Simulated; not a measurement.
# F6YCs2K, PBEsol: a self-consistent calculation at fixed positions

Program: an electronic-structure code (development build), plane waves with its own PAW datasets. The cell is a known structure type with other elements put in, then strained and with its atoms displaced. It was generated, and needn't be a real material.

## Input

Lengths are in Å, energies in eV and positions fractional. Keys for the starting density, mixing and convergence are left out.

```yaml
crystal:
  lattice:
    - [-0.070948, 4.703607, 4.408701]
    - [4.784957, -0.185858, 4.523611]
    - [4.775655, 4.809215, -0.176556]
  atoms:
    - { symbol: F, position: [0.747477, 0.248569, 0.263437], spin: 0.1 }
    - { symbol: F, position: [0.246385, 0.741443, 0.24597], spin: 0.1 }
    - { symbol: F, position: [0.255652, 0.743487, 0.756565], spin: 0.1 }
    - { symbol: F, position: [0.746366, 0.254456, 0.746686], spin: 0.1 }
    - { symbol: F, position: [0.248443, 0.248123, 0.745226], spin: 0.1 }
    - { symbol: F, position: [0.745262, 0.745124, 0.254698], spin: 0.1 }
    - { symbol: "Y", position: [0.004965, 0.997629, 0.003949], spin: 0.1 }
    - { symbol: Cs, position: [0.246088, 0.254816, 0.252006], spin: 0.1 }
    - { symbol: Cs, position: [0.758599, 0.747644, 0.753168], spin: 0.1 }
    - { symbol: K, position: [0.503057, 0.508253, 0.494067], spin: 0.1 }
kpoints:
  mp_grid: { grid: [4, 3, 3], shift: [0.5, 0.0, 0.5] }
magnetization:
  spin_polarized: true
scf:
  occupations: { method: fermi_dirac, width: 0.0351 }
hamiltonian:
  pseudopotentials: { kind: paw }
  xc: pbesol
basis:
  ecutwfc: 420
total_charge: 1.0
```

## Result

- Free energy: -21301.4974 eV per cell, -2130.1497 eV per atom (its zero depends on the PAW datasets)
- Energy extrapolated to zero smearing: -21301.4658 eV per cell
- Valence electrons: 79
- k-points at the start of the run: 18
- Spin: collinear
- Total spin moment of the cell: about 1.0 μB

Electrons near each atom are the smooth valence density's integral over a sphere (radii in Å: F 0.96, Y 1.40, Cs 1.40, K 1.40). The spheres may overlap, only waves up to 11 Å⁻¹ are summed, and the values aren't ionic charges. The spin moments are the program's own, from other spheres that don't overlap.

| Atom | Electrons | Spin moment, μB |
|---|---|---|
| F 1 | 6.58 | 0.18 |
| F 2 | 6.60 | 0.13 |
| F 3 | 6.59 | 0.17 |
| F 4 | 6.57 | 0.22 |
| F 5 | 6.62 | 0.13 |
| F 6 | 6.62 | 0.14 |
| Y 7 | 8.60 | -0.01 |
| Cs 8 | 6.65 | 0.01 |
| Cs 9 | 6.65 | 0.01 |
| K 10 | 8.07 | 0.01 |

Long-wave Fourier components of the smooth valence density, as its integral over the cell times exp(-iG·r), in electrons:

| h k l | d, Å | Re | Im |
|---|---|---|---|
| 0 1 0 | 5.584 | -0.37 | 0.51 |
| 0 0 1 | 5.575 | 0.18 | -0.47 |
| 1 0 0 | 5.403 | 0.76 | -0.15 |
| 1 1 1 | 5.297 | 1.03 | -0.04 |
| 1 0 1 | 4.842 | 16.2 | -1.24 |
| 0 1 1 | 4.815 | 16.2 | 1.34 |
| 1 1 0 | 4.548 | 16.1 | -0.23 |
| 1 -1 0 | 3.444 | 7.59 | 0.13 |
| 0 1 -1 | 3.423 | 7.38 | 0.71 |
| 1 1 2 | 3.385 | 7.41 | 0.04 |
| 1 0 -1 | 3.329 | 7.03 | -1.18 |
| 1 2 1 | 3.283 | 6.72 | -0.58 |
| 2 1 1 | 3.216 | 6.47 | -3.34 |
| 1 -1 1 | 2.964 | 0.37 | -0.67 |

This state isn't known to be the ground state.
